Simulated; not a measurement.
# RhV, PBE0: a self-consistent calculation at fixed positions

Program: an electronic-structure code (development build), plane waves with its own PAW datasets. The cell is a known structure type with other elements put in, at an estimated volume. It was generated, and needn't be a real material.

## Input

Lengths are in Å, energies in eV and positions fractional. Keys for the starting density, mixing and convergence are left out.

```yaml
crystal:
  lattice:
    - [3.043189, 0.0, 0.0]
    - [0.0, 3.043189, 0.0]
    - [0.0, 0.0, 3.043189]
  atoms:
    - { symbol: Rh, position: [0.5, 0.5, 0.5], spin: 1.0 }
    - { symbol: V, position: [0.0, 0.0, 0.0], spin: 2.0 }
kpoints:
  mp_grid: { grid: [6, 6, 6], shift: [0, 0, 0] }
magnetization:
  spin_polarized: true
scf:
  occupations: { method: fermi_dirac }
hamiltonian:
  pseudopotentials: { kind: paw }
  xc: pbe0
basis:
  ecutwfc: 420
```

## Result

- Free energy: -9316.2677 eV per cell, -4658.1339 eV per atom (its zero depends on the PAW datasets)
- Energy extrapolated to zero smearing: -9316.2657 eV per cell
- Valence electrons: 30
- k-points at the start of the run: 20
- Spin: collinear
- Total spin moment of the cell: about 2.1 μB

Electrons near each atom are the smooth valence density's integral over a sphere (radii in Å: Rh 1.40, V 1.40). The spheres may overlap, only waves up to 11 Å⁻¹ are summed, and the values aren't ionic charges. The spin moments are the program's own, from other spheres that don't overlap.

| Atom | Electrons | Spin moment, μB |
|---|---|---|
| Rh 1 | 16.49 | 0.61 |
| V 2 | 12.26 | 1.44 |

Long-wave Fourier components of the smooth valence density, as the integral over the cell of the density times exp(-iG·r), in electrons:

| h k l | d, Å | Re | Im |
|---|---|---|---|
| 0 0 1 | 3.043 | -2.49 | 0.00 |
| 0 1 0 | 3.043 | -2.49 | 0.00 |
| 1 0 0 | 3.043 | -2.49 | 0.00 |
| 0 1 1 | 2.152 | 13.5 | 0.00 |
| 0 1 -1 | 2.152 | 13.5 | 0.00 |
| 1 0 1 | 2.152 | 13.5 | 0.00 |
| 1 0 -1 | 2.152 | 13.5 | 0.00 |
| 1 1 0 | 2.152 | 13.5 | 0.00 |
| 1 -1 0 | 2.152 | 13.5 | 0.00 |
| 1 1 1 | 1.757 | -0.47 | 0.00 |
| 1 1 -1 | 1.757 | -0.47 | 0.00 |
| 1 -1 1 | 1.757 | -0.47 | 0.00 |
| 1 -1 -1 | 1.757 | -0.48 | 0.00 |
| 0 0 2 | 1.522 | 7.73 | 0.00 |

This state isn't known to be the ground state.
